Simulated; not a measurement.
# Li4Se2, r2SCAN: a self-consistent calculation at fixed positions

Program: an electronic-structure code (development build), plane waves with its own PAW datasets. The cell is strained, with displaced atoms. It was generated, and needn't be a real material.

## Input

Lengths are in Å, energies in eV and positions fractional. Keys for the starting density, mixing and convergence are left out.

```yaml
crystal:
  lattice:
    - [-5.833063, 2.969758, 2.888248]
    - [2.91881, 0.014487, 2.878318]
    - [2.886914, 2.864139, 0.046384]
  atoms:
    - { symbol: Li, position: [0.131509, 0.332353, 0.437087] }
    - { symbol: Li, position: [0.639291, 0.956548, 0.870403] }
    - { symbol: Li, position: [0.374455, 0.089858, 0.156137] }
    - { symbol: Li, position: [0.85053, 0.572376, 0.698999] }
    - { symbol: Se, position: [0.013726, 0.031837, 0.97578] }
    - { symbol: Se, position: [0.495234, 0.427792, 0.559768] }
kpoints:
  mp_grid: { grid: [3, 5, 5], shift: [0.0, 0.0, 0.5] }
magnetization:
  spin_polarized: false
scf:
  occupations: { method: fermi_dirac }
  lower_state_search: "off"
hamiltonian:
  pseudopotentials: { kind: paw }
  xc: r2scan
total_charge: 2
basis:
  ecutwfc: 500
```

## Result

- Free energy: -11791.2855 eV per cell, -1965.2143 eV per atom (its zero depends on the PAW datasets)
- Energy extrapolated to zero smearing: -11791.2017 eV per cell
- Valence electrons: 42
- k-points at the start of the run: 38
- Spin: not polarised

Electrons near each atom are the smooth valence density's integral over a sphere (radii in Å: Li 1.40, Se 1.40). The spheres may overlap, only waves up to 11 Å⁻¹ are summed, and the values aren't ionic charges.

| Atom | Electrons |
|---|---|
| Li 1 | 2.96 |
| Li 2 | 3.02 |
| Li 3 | 2.83 |
| Li 4 | 2.77 |
| Se 5 | 14.77 |
| Se 6 | 14.83 |

Long-wave Fourier components of the smooth valence density, as its integral over the cell times exp(-iG·r), in electrons:

| h k l | d, Å | Re | Im |
|---|---|---|---|
| 1 0 0 | 6.749 | -0.26 | -1.39 |
| 1 -1 -1 | 3.501 | -0.95 | -0.03 |
| 0 1 0 | 3.453 | 1.80 | -8.98 |
| 0 0 1 | 3.440 | 0.68 | 7.11 |
| 2 0 0 | 3.374 | 21.9 | -1.36 |
| 0 1 1 | 3.354 | 24.1 | 0.16 |
| 1 -1 0 | 3.330 | 21.0 | -3.64 |
| 1 0 -1 | 3.282 | 22.8 | 2.07 |
| 2 -1 -1 | 2.909 | 14.2 | -2.90 |
| 1 0 1 | 2.886 | 13.6 | -1.13 |
| 1 1 0 | 2.868 | 12.9 | 1.30 |
| 1 1 1 | 2.671 | -0.38 | -1.75 |
| 2 -1 0 | 2.669 | 1.92 | 3.51 |
| 2 0 -1 | 2.625 | -0.01 | -5.80 |

This state isn't known to be the ground state.
